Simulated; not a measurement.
# S4Ba2Ir2, r2SCAN: a self-consistent calculation at fixed positions

Program: an electronic-structure code (development build), plane waves with its own PAW datasets. The cell is a known structure type with other elements put in, at an estimated volume. It was generated, and needn't be a real material.

## Input

Lengths are in Å, energies in eV and positions fractional. Keys for the starting density, mixing and convergence are left out.

```yaml
crystal:
  lattice:
    - [4.55897, 0.0, 0.0]
    - [0.0, 4.55897, 0.0]
    - [0.0, 0.0, 9.1519]
  atoms:
    - { symbol: S, position: [0.75, 0.25, 0.5] }
    - { symbol: S, position: [0.25, 0.75, 0.5] }
    - { symbol: S, position: [0.25, 0.25, 0.1528] }
    - { symbol: S, position: [0.75, 0.75, 0.8472] }
    - { symbol: Ba, position: [0.25, 0.25, 0.8048] }
    - { symbol: Ba, position: [0.75, 0.75, 0.1952] }
    - { symbol: Ir, position: [0.25, 0.25, 0.4135] }
    - { symbol: Ir, position: [0.75, 0.75, 0.5865] }
kpoints:
  mp_grid: { grid: [4, 4, 2], shift: [0.5, 0.5, 0.0] }
magnetization:
  spin_polarized: false
scf:
  occupations: { method: fermi_dirac }
  lower_state_search: "off"
hamiltonian:
  pseudopotentials: { kind: paw }
  xc: r2scan
basis:
  ecutwfc: 500
```

## Result

- Free energy: -39459.1903 eV per cell, -4932.3988 eV per atom (its zero depends on the PAW datasets)
- Energy extrapolated to zero smearing: -39459.1272 eV per cell
- Valence electrons: 78
- k-points at the start of the run: 6
- Spin: not polarised

Electrons near each atom are the smooth valence density's integral over a sphere (radii in Å: S 1.32, Ba 1.40, Ir 1.40). The spheres may overlap, only waves up to 11 Å⁻¹ are summed, and the values aren't ionic charges.

| Atom | Electrons |
|---|---|
| S 1 | 5.60 |
| S 2 | 5.60 |
| S 3 | 5.39 |
| S 4 | 5.39 |
| Ba 5 | 7.34 |
| Ba 6 | 7.34 |
| Ir 7 | 16.12 |
| Ir 8 | 16.12 |

Long-wave Fourier components of the smooth valence density, as its integral over the cell times exp(-iG·r), in electrons:

| h k l | d, Å | Re | Im |
|---|---|---|---|
| 0 0 1 | 9.152 | -26.1 | 0.00 |
| 0 0 2 | 4.576 | 8.65 | 0.00 |
| 0 1 1 | 4.081 | -9.53 | 0.00 |
| 0 1 -1 | 4.081 | 9.53 | 0.00 |
| 1 0 1 | 4.081 | -9.53 | 0.00 |
| 1 0 -1 | 4.081 | 9.53 | 0.00 |
| 0 1 2 | 3.230 | 18.0 | 0.00 |
| 0 1 -2 | 3.230 | -18.0 | 0.00 |
| 1 0 2 | 3.230 | 18.0 | 0.00 |
| 1 0 -2 | 3.230 | -18.0 | 0.00 |
| 1 1 0 | 3.224 | -29.2 | 0.00 |
| 1 -1 0 | 3.224 | 29.2 | 0.00 |
| 0 0 3 | 3.051 | -15.4 | 0.00 |
| 1 1 1 | 3.041 | 6.56 | 0.00 |

This state isn't known to be the ground state.
